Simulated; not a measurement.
# Ni4Ta2, revPBE: a self-consistent calculation at fixed positions

Program: an electronic-structure code (development build), plane waves with its own PAW datasets. The cell is a known structure type with other elements put in, at an estimated volume. It was generated, and needn't be a real material.

## Input

Lengths are in Å, energies in eV and positions fractional. Keys for the starting density, mixing and convergence are left out.

```yaml
crystal:
  lattice:
    - [0.0, 3.390334, 3.390334]
    - [3.390334, 0.0, 3.390334]
    - [3.390334, 3.390334, 0.0]
  atoms:
    - { symbol: Ni, position: [0.625, 0.625, 0.625] }
    - { symbol: Ni, position: [0.125, 0.625, 0.625] }
    - { symbol: Ni, position: [0.625, 0.625, 0.125] }
    - { symbol: Ni, position: [0.625, 0.125, 0.625] }
    - { symbol: Ta, position: [0.0, 0.0, 0.0] }
    - { symbol: Ta, position: [0.25, 0.25, 0.25] }
kpoints:
  mp_grid: { grid: [5, 5, 5], shift: [0.0, 0.0, 0.0] }
magnetization:
  spin_polarized: false
scf:
  occupations: { method: fermi_dirac }
  lower_state_search: "off"
hamiltonian:
  pseudopotentials: { kind: paw }
  xc: revpbe
basis:
  ecutwfc: 420
```

## Result

- Free energy: -43257.0878 eV per cell, -7209.5146 eV per atom (its zero depends on the PAW datasets)
- Energy extrapolated to zero smearing: -43256.9595 eV per cell
- Valence electrons: 98
- k-points at the start of the run: 10
- Spin: not polarised

Electrons near each atom are the smooth valence density's integral over a sphere (radii in Å: Ni 1.38, Ta 1.40). The spheres may overlap, only waves up to 11 Å⁻¹ are summed, and the values aren't ionic charges.

| Atom | Electrons |
|---|---|
| Ni 1 | 18.15 |
| Ni 2 | 18.15 |
| Ni 3 | 18.15 |
| Ni 4 | 18.15 |
| Ta 5 | 11.22 |
| Ta 6 | 11.22 |

Long-wave Fourier components of the smooth valence density, as the integral over the cell of the density times exp(-iG·r), in electrons:

| h k l | d, Å | Re | Im |
|---|---|---|---|
| 0 1 0 | 3.915 | -12.9 | 12.9 |
| 1 0 0 | 3.915 | -12.9 | 12.9 |
| 1 1 1 | 3.915 | -12.9 | -12.9 |
| 0 0 1 | 3.915 | -12.9 | 12.9 |
| 0 1 -1 | 2.397 | 9.47 | 0.00 |
| 1 0 -1 | 2.397 | 9.47 | 0.00 |
| 1 1 2 | 2.397 | 9.47 | 0.00 |
| 1 2 1 | 2.397 | 9.47 | 0.00 |
| 1 -1 0 | 2.397 | 9.47 | 0.00 |
| 2 1 1 | 2.397 | 9.47 | 0.00 |
| 0 1 2 | 2.044 | 18.6 | 18.6 |
| 0 2 1 | 2.044 | 18.6 | 18.6 |
| 1 0 2 | 2.044 | 18.6 | 18.6 |
| 1 2 2 | 2.044 | 18.6 | -18.6 |

This state isn't known to be the ground state. Spin polarisation was switched off, and a magnetic state may lie much lower.
